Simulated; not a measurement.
# Mg16O16, PBEsol +U: a self-consistent calculation at fixed positions

Program: an electronic-structure code (development build), plane waves with its own PAW datasets. The cell is a crystal's, with a point defect. It was generated, and needn't be a real material.

## Input

Lengths are in Å, energies in eV and positions fractional. Keys for the starting density, mixing and convergence are left out.

```yaml
crystal:
  lattice:
    - [-4.17465471, 4.17465471, 4.17465471]
    - [4.17465471, -4.17465471, 4.17465471]
    - [4.17465471, 4.17465471, -4.17465471]
  atoms:
    - { symbol: Mg, position: [0.986310016, 0.986310016, 0.0] }
    - { symbol: Mg, position: [0.986310016, 0.25, 0.736310016] }
    - { symbol: Mg, position: [0.0, 0.5, 0.5] }
    - { symbol: Mg, position: [0.0, 0.75, 0.25] }
    - { symbol: Mg, position: [0.25, 0.986310016, 0.736310016] }
    - { symbol: Mg, position: [0.25, 0.25, 0.5] }
    - { symbol: Mg, position: [0.25, 0.513689984, 0.263689984] }
    - { symbol: Mg, position: [0.25, 0.75, 0.0] }
    - { symbol: Mg, position: [0.5, 0.0, 0.5] }
    - { symbol: Mg, position: [0.513689984, 0.25, 0.263689984] }
    - { symbol: Mg, position: [0.513689984, 0.513689984, 0.0] }
    - { symbol: Mg, position: [0.5, 0.75, 0.75] }
    - { symbol: Mg, position: [0.75, 0.0, 0.25] }
    - { symbol: Mg, position: [0.75, 0.25, 0.0] }
    - { symbol: Mg, position: [0.75, 0.5, 0.75] }
    - { symbol: Mg, position: [0.75, 0.75, 0.5] }
    - { symbol: O, position: [0.5, 0.5, 0.5] }
    - { symbol: O, position: [0.5, 0.75, 0.25] }
    - { symbol: O, position: [0.5, 0.0, 0.0] }
    - { symbol: O, position: [0.5, 0.25, 0.75] }
    - { symbol: O, position: [0.75, 0.5, 0.25] }
    - { symbol: O, position: [0.75, 0.75, 0.0] }
    - { symbol: O, position: [0.75, 0.0, 0.75] }
    - { symbol: O, position: [0.75, 0.25, 0.5] }
    - { symbol: O, position: [0.0, 0.5, 0.0] }
    - { symbol: O, position: [0.0, 0.75, 0.75] }
    - { symbol: O, position: [0.0, 0.0, 0.5] }
    - { symbol: O, position: [0.0, 0.25, 0.25] }
    - { symbol: O, position: [0.25, 0.5, 0.75] }
    - { symbol: O, position: [0.25, 0.75, 0.5] }
    - { symbol: O, position: [0.25, 0.0, 0.25] }
    - { symbol: O, position: [0.25, 0.25, 0.0], spin: 1.0 }
kpoints:
  mp_grid: { grid: [3, 3, 3], shift: [0.5, 0.5, 0.5] }
magnetization:
  spin_polarized: true
scf:
  occupations: { method: fermi_dirac }
hamiltonian:
  pseudopotentials: { kind: paw }
  xc: pbesol
  hubbard:
    projectors: all-electron-ortho-atomic
    sites: [{ species: O, l: p, u_eff: 8.59 }]
basis:
  ecutwfc: 420
total_charge: 1
```

## Result

- Free energy: -39593.3310 eV per cell, -1237.2916 eV per atom (its zero depends on the PAW datasets)
- Energy extrapolated to zero smearing: -39593.3310 eV per cell
- Valence electrons: 255
- k-points at the start of the run: 14 (the crystal's symmetry wasn't imposed)
- Spin: collinear

Electrons near each atom are the smooth valence density's integral over a sphere (radii in Å: Mg 1.40, O 0.95). The spheres may overlap, only waves up to 11 Å⁻¹ are summed, and the values aren't ionic charges. The spin moments are the program's own, from other spheres that don't overlap.

| Atom | Electrons | Spin moment, μB |
|---|---|---|
| Mg 1 | 9.82 | 0.00 |
| Mg 2 | 9.82 | 0.00 |
| Mg 3 | 9.79 | 0.00 |
| Mg 4 | 9.79 | 0.00 |
| Mg 5 | 9.78 | 0.00 |
| Mg 6 | 9.78 | 0.00 |
| Mg 7 | 9.78 | 0.00 |
| Mg 8 | 9.78 | 0.00 |
| Mg 9 | 9.79 | 0.00 |
| Mg 10 | 9.82 | 0.00 |
| Mg 11 | 9.82 | 0.00 |
| Mg 12 | 9.79 | 0.00 |
| Mg 13 | 9.78 | 0.00 |
| Mg 14 | 9.78 | 0.00 |
| Mg 15 | 9.78 | 0.00 |
| Mg 16 | 9.78 | 0.00 |
| O 17 | 5.87 | 0.01 |
| O 18 | 5.87 | 0.01 |
| O 19 | 5.87 | 0.01 |
| O 20 | 5.87 | 0.01 |
| O 21 | 5.88 | 0.00 |
| O 22 | 5.91 | 0.00 |
| O 23 | 5.88 | 0.00 |
| O 24 | 5.91 | 0.00 |
| O 25 | 5.87 | 0.01 |
| O 26 | 5.87 | 0.01 |
| O 27 | 5.87 | 0.01 |
| O 28 | 5.87 | 0.01 |
| O 29 | 5.88 | 0.00 |
| O 30 | 5.91 | 0.00 |
| O 31 | 5.88 | 0.00 |
| O 32 | 5.52 | 0.82 |

Long-wave Fourier components of the smooth valence density, as its integral over the cell times exp(-iG·r), in electrons:

| h k l | d, Å | Re | Im |
|---|---|---|---|
| 0 1 -1 | 5.904 | 0.00 | 3.34 |
| 0 0 1 | 5.904 | -3.31 | 0.00 |
| 0 1 0 | 5.904 | 0.00 | 3.31 |
| 1 0 0 | 5.904 | 0.00 | 3.34 |
| 1 0 -1 | 5.904 | 0.00 | 3.31 |
| 1 -1 0 | 5.904 | -3.31 | 0.00 |
| 1 -1 1 | 4.175 | -0.24 | 0.00 |
| 1 1 -1 | 4.175 | 0.24 | 0.00 |
| 1 -1 -1 | 4.175 | -0.04 | 0.00 |
| 1 1 -2 | 3.409 | 2.73 | 0.00 |
| 1 -2 1 | 3.409 | 0.00 | -2.73 |
| 1 0 1 | 3.409 | 0.00 | 2.73 |
| 1 -2 0 | 3.409 | 0.00 | -2.62 |
| 0 1 1 | 3.409 | 0.00 | 2.62 |

This state isn't known to be the ground state.
